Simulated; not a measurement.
# Se, PBE: a self-consistent calculation at fixed positions

Program: an electronic-structure code (development build), plane waves with its own PAW datasets. The system is an isolated atom, molecule or cluster in a periodic box.

## Input

Lengths are in Å, energies in eV and positions fractional. Keys for the starting density, mixing and convergence are left out.

```yaml
crystal:
  lattice:
    - [7.024818, 0.0, 0.0]
    - [0.0, 8.559689, 0.0]
    - [0.0, 0.0, 7.644784]
  atoms:
    - { symbol: Se, position: [0.980396, 0.955647, 0.037881] }
kpoints:
  mp_grid: { grid: [1, 1, 1], shift: [0.0, 0.0, 0.0] }
magnetization:
  spin_polarized: false
scf:
  occupations: { method: fermi_dirac }
  lower_state_search: "off"
hamiltonian:
  pseudopotentials: { kind: paw }
  xc: pbe
basis:
  ecutwfc: 420
```

## Result

- Free energy: -5465.9461 eV per cell, -5465.9461 eV per atom (its zero depends on the PAW datasets)
- Energy extrapolated to zero smearing: -5465.7551 eV per cell
- Valence electrons: 16
- k-points at the start of the run: 1
- Spin: not polarised

Electrons near each atom are the smooth valence density's integral over a sphere (radii in Å: Se 1.40). The spheres may overlap, only waves up to 11 Å⁻¹ are summed, and the values aren't ionic charges.

| Atom | Electrons |
|---|---|
| Se 1 | 14.45 |

Long-wave Fourier components of the smooth valence density, as its integral over the cell times exp(-iG·r), in electrons:

| h k l | d, Å | Re | Im |
|---|---|---|---|
| 0 1 0 | 8.560 | 14.5 | 4.15 |
| 0 0 1 | 7.645 | 14.4 | -3.50 |
| 1 0 0 | 7.025 | 14.6 | 1.80 |
| 0 1 1 | 5.702 | 14.1 | 0.57 |
| 0 1 -1 | 5.702 | 12.2 | 6.95 |
| 1 1 0 | 5.430 | 12.8 | 5.44 |
| 1 -1 0 | 5.430 | 13.7 | -2.15 |
| 1 0 1 | 5.173 | 13.6 | -1.57 |
| 1 0 -1 | 5.173 | 12.8 | 4.85 |
| 1 1 1 | 4.427 | 12.9 | 2.13 |
| 1 1 -1 | 4.427 | 10.5 | 7.79 |
| 1 -1 1 | 4.427 | 12.0 | -5.00 |
| 1 -1 -1 | 4.427 | 13.0 | 1.08 |
| 0 2 0 | 4.280 | 10.9 | 6.81 |

This state isn't known to be the ground state.
